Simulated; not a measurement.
# SmN, r2SCAN: a self-consistent calculation at fixed positions

Program: an electronic-structure code (development build), plane waves with its own PAW datasets. The cell matches entry 1537955 of the Crystallography Open Database, at 1.006 times its volume per atom.

## Input

Lengths are in Å, energies in eV and positions fractional. Keys for the starting density, mixing and convergence are left out.

```yaml
crystal:
  lattice:
    - [0.0, 2.519018, 2.519018]
    - [2.519018, 0.0, 2.519018]
    - [2.519018, 2.519018, 0.0]
  atoms:
    - { symbol: Sm, position: [0.0, 0.0, 0.0] }
    - { symbol: "N", position: [0.5, 0.5, 0.5] }
kpoints:
  mp_grid: { grid: [6, 6, 6], shift: [0.0, 0.0, 0.0] }
magnetization:
  spin_polarized: false
scf:
  occupations: { method: fermi_dirac, width: 0.1113 }
  lower_state_search: "off"
hamiltonian:
  pseudopotentials: { kind: paw }
  xc: r2scan
basis:
  ecutwfc: 500
```

## Result

- Free energy: -8640.7310 eV per cell, -4320.3655 eV per atom (its zero depends on the PAW datasets)
- Energy extrapolated to zero smearing: -8640.5459 eV per cell
- Valence electrons: 21
- k-points at the start of the run: 16
- Spin: not polarised

Electrons near each atom are the smooth valence density's integral over a sphere (radii in Å: Sm 1.40, N 1.02). The spheres may overlap, only waves up to 11 Å⁻¹ are summed, and the values aren't ionic charges.

| Atom | Electrons |
|---|---|
| Sm 1 | 13.75 |
| N 2 | 4.80 |

Long-wave Fourier components of the smooth valence density, as its integral over the cell times exp(-iG·r), in electrons:

| h k l | d, Å | Re | Im |
|---|---|---|---|
| 0 0 1 | 2.909 | 4.96 | 0.00 |
| 0 1 0 | 2.909 | 4.96 | 0.00 |
| 1 0 0 | 2.909 | 4.96 | 0.00 |
| 1 1 1 | 2.909 | 4.96 | 0.00 |
| 0 1 1 | 2.519 | 10.1 | 0.00 |
| 1 0 1 | 2.519 | 10.1 | 0.00 |
| 1 1 0 | 2.519 | 10.1 | 0.00 |
| 0 1 -1 | 1.781 | 5.56 | 0.00 |
| 1 0 -1 | 1.781 | 5.56 | 0.00 |
| 1 1 2 | 1.781 | 5.56 | 0.00 |
| 1 -1 0 | 1.781 | 5.56 | 0.00 |
| 1 2 1 | 1.781 | 5.56 | 0.00 |
| 2 1 1 | 1.781 | 5.56 | 0.00 |
| 0 1 2 | 1.519 | 1.67 | 0.00 |

A later search on this cell and these settings reached a state 156 meV per atom lower, so the state above isn't the ground state.
